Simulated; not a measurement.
# Zn, PBE: a self-consistent calculation at fixed positions

Program: an electronic-structure code (development build), plane waves with its own PAW datasets. The system is an isolated atom, molecule or cluster in a periodic box.

## Input

Lengths are in Å, energies in eV and positions fractional. Keys for the starting density, mixing and convergence are left out.

```yaml
crystal:
  lattice:
    - [5.500591, 0.0, 0.0]
    - [0.0, 6.433563, 0.0]
    - [0.0, 0.0, 6.86915]
  atoms:
    - { symbol: Zn, position: [0.41706, 0.810916, 0.421541] }
kpoints:
  mp_grid: { grid: [1, 1, 1], shift: [0.0, 0.0, 0.0] }
magnetization:
  spin_polarized: false
scf:
  occupations: { method: fermi_dirac }
  lower_state_search: "off"
hamiltonian:
  pseudopotentials: { kind: paw }
  xc: pbe
basis:
  ecutwfc: 420
```

## Result

- Free energy: -3318.2013 eV per cell, -3318.2013 eV per atom (its zero depends on the PAW datasets)
- Energy extrapolated to zero smearing: -3318.2013 eV per cell
- Valence electrons: 12
- k-points at the start of the run: 1
- Spin: not polarised

Electrons near each atom are the smooth valence density's integral over a sphere (radii in Å: Zn 1.40). The spheres may overlap, only waves up to 11 Å⁻¹ are summed, and the values aren't ionic charges.

| Atom | Electrons |
|---|---|
| Zn 1 | 10.78 |

Long-wave Fourier components of the smooth valence density, as its integral over the cell times exp(-iG·r), in electrons:

| h k l | d, Å | Re | Im |
|---|---|---|---|
| 0 0 1 | 6.869 | -9.70 | -5.21 |
| 0 1 0 | 6.434 | 4.06 | 10.1 |
| 1 0 0 | 5.501 | -9.11 | -5.23 |
| 0 1 1 | 4.696 | 1.11 | -10.1 |
| 0 1 -1 | 4.696 | -7.77 | -6.48 |
| 1 0 1 | 4.294 | 5.18 | 8.33 |
| 1 0 -1 | 4.294 | 9.81 | 0.28 |
| 1 1 0 | 4.181 | 1.34 | -9.63 |
| 1 -1 0 | 4.181 | -7.64 | 6.02 |
| 1 1 1 | 3.571 | -5.41 | 7.40 |
| 1 1 -1 | 3.571 | 3.18 | 8.59 |
| 1 -1 1 | 3.571 | 9.03 | -1.59 |
| 1 -1 -1 | 3.571 | 3.66 | -8.40 |
| 0 0 2 | 3.435 | 4.99 | 7.53 |

This state isn't known to be the ground state.
